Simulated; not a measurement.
# O10P4, a composed functional: a self-consistent calculation at fixed positions

Program: an electronic-structure code (development build), plane waves with its own PAW datasets. The cell is a crystal's, with a point defect. It was generated, and needn't be a real material.

## Input

Lengths are in Å, energies in eV and positions fractional. Keys for the starting density, mixing and convergence are left out.

```yaml
crystal:
  lattice:
    - [0.095832, 4.300894, 2.875392]
    - [0.046157, -4.049645, 2.48814]
    - [8.19807, -0.075692, -2.461785]
  atoms:
    - { symbol: O, position: [0.371481, 0.016888, 0.348631] }
    - { symbol: P, position: [0.656517, 0.990183, 0.643179] }
    - { symbol: P, position: [0.740804, 0.891676, 0.147106] }
    - { symbol: P, position: [0.751667, 0.593253, 0.852685] }
    - { symbol: O, position: [0.503382, 0.329983, 0.39063] }
    - { symbol: O, position: [0.973947, 0.13595, 0.621454] }
    - { symbol: O, position: [0.888268, 0.233634, 0.109602] }
    - { symbol: O, position: [0.084719, 0.754876, 0.899285] }
    - { symbol: O, position: [0.481768, 0.835063, 0.231191] }
    - { symbol: O, position: [0.592622, 0.230686, 0.767099] }
    - { symbol: O, position: [0.990433, 0.846445, 0.267059] }
    - { symbol: O, position: [0.579473, 0.719375, 0.732862] }
    - { symbol: P, position: [0.351348, 0.824049, 0.50711] }
    - { symbol: O, position: [0.588262, 0.605087, 0.973311] }
kpoints:
  mp_grid: { grid: [4, 4, 2], shift: [0.5, 0.5, 0.0] }
magnetization:
  spin_polarized: false
scf:
  occupations: { method: fermi_dirac }
  lower_state_search: "off"
hamiltonian:
  pseudopotentials: { kind: paw }
  xc: { exchange: r2scan, correlation: pbe }
basis:
  ecutwfc: 500
```

## Result

- Free energy: -8702.8429 eV per cell, -621.6316 eV per atom (its zero depends on the PAW datasets)
- Energy extrapolated to zero smearing: -8702.7515 eV per cell
- Valence electrons: 80
- k-points at the start of the run: 16
- Spin: not polarised

Electrons near each atom are the smooth valence density's integral over a sphere (radii in Å: O 0.95, P 1.39). The spheres may overlap, only waves up to 11 Å⁻¹ are summed, and the values aren't ionic charges.

| Atom | Electrons |
|---|---|
| O 1 | 5.93 |
| P 2 | 9.06 |
| P 3 | 8.17 |
| P 4 | 9.84 |
| O 5 | 5.73 |
| O 6 | 5.78 |
| O 7 | 5.73 |
| O 8 | 5.81 |
| O 9 | 5.86 |
| O 10 | 6.06 |
| O 11 | 5.71 |
| O 12 | 6.15 |
| P 13 | 5.69 |
| O 14 | 6.14 |

Long-wave Fourier components of the smooth valence density, as its integral over the cell times exp(-iG·r), in electrons:

| h k l | d, Å | Re | Im |
|---|---|---|---|
| 0 0 1 | 8.260 | 1.22 | -0.05 |
| 1 0 0 | 4.579 | -11.4 | 11.5 |
| 1 0 -1 | 4.459 | 13.5 | 9.79 |
| 0 1 0 | 4.216 | 11.3 | 8.65 |
| 1 -1 0 | 4.162 | 0.56 | -0.69 |
| 0 1 -1 | 4.138 | -10.7 | 15.7 |
| 0 0 2 | 4.130 | -12.0 | 2.84 |
| 1 -1 1 | 3.729 | -0.13 | 3.29 |
| 1 -1 -1 | 3.704 | 4.03 | -1.86 |
| 1 0 1 | 3.666 | -1.16 | 6.33 |
| 1 0 -2 | 3.487 | -4.30 | 5.19 |
| 0 1 1 | 3.462 | -7.52 | 0.51 |
| 0 1 -2 | 3.337 | -2.12 | 3.48 |
| 1 -1 2 | 2.944 | 26.5 | 0.68 |

This state isn't known to be the ground state.
